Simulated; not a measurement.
# TbCd2, PBE: a self-consistent calculation at fixed positions

Program: an electronic-structure code (development build), plane waves with its own PAW datasets. The cell is disordered. It was generated, and needn't be a real material.

## Input

Lengths are in Å, energies in eV and positions fractional. Keys for the starting density, mixing and convergence are left out.

```yaml
crystal:
  lattice:
    - [4.214767, 0.95969, -0.18496]
    - [-0.654494, 4.867579, -0.013976]
    - [-0.089377, 0.195792, 3.844395]
  atoms:
    - { symbol: Tb, position: [0.00488, 0.876127, 0.342537] }
    - { symbol: Cd, position: [0.589845, 0.489427, 0.626425] }
    - { symbol: Cd, position: [0.479423, 0.005865, 0.847618] }
kpoints:
  mp_grid: { grid: [4, 4, 5], shift: [0.5, 0.5, 0.0] }
magnetization:
  spin_polarized: false
scf:
  occupations: { method: fermi_dirac }
  lower_state_search: "off"
hamiltonian:
  pseudopotentials: { kind: paw }
  xc: pbe
basis:
  ecutwfc: 420
```

## Result

- Free energy: -26446.9021 eV per cell, -8815.6340 eV per atom (its zero depends on the PAW datasets)
- Energy extrapolated to zero smearing: -26446.4704 eV per cell
- Valence electrons: 59
- k-points at the start of the run: 40
- Spin: not polarised

Electrons near each atom are the smooth valence density's integral over a sphere (radii in Å: Tb 1.40, Cd 1.40). The spheres may overlap, only waves up to 11 Å⁻¹ are summed, and the values aren't ionic charges.

| Atom | Electrons |
|---|---|
| Tb 1 | 16.94 |
| Cd 2 | 18.85 |
| Cd 3 | 19.00 |

Long-wave Fourier components of the smooth valence density, as its integral over the cell times exp(-iG·r), in electrons:

| h k l | d, Å | Re | Im |
|---|---|---|---|
| 0 1 0 | 4.884 | 10.9 | 8.96 |
| 1 0 0 | 4.301 | -15.4 | 6.15 |
| 0 0 1 | 3.839 | -9.44 | 12.3 |
| 1 1 0 | 3.388 | 7.59 | 0.30 |
| 0 1 1 | 3.103 | 20.9 | -9.98 |
| 1 -1 0 | 3.088 | 5.81 | -18.9 |
| 1 0 -1 | 2.952 | -2.05 | 22.5 |
| 0 1 -1 | 2.939 | 4.60 | 1.31 |
| 1 0 1 | 2.784 | -9.53 | -32.6 |
| 1 1 -1 | 2.550 | -28.9 | 8.00 |
| 1 1 1 | 2.531 | -7.37 | -8.87 |
| 1 -1 -1 | 2.503 | -17.4 | 16.2 |
| 0 2 0 | 2.442 | 22.7 | 10.6 |
| 1 -1 1 | 2.320 | -15.5 | -0.69 |

This state isn't known to be the ground state.
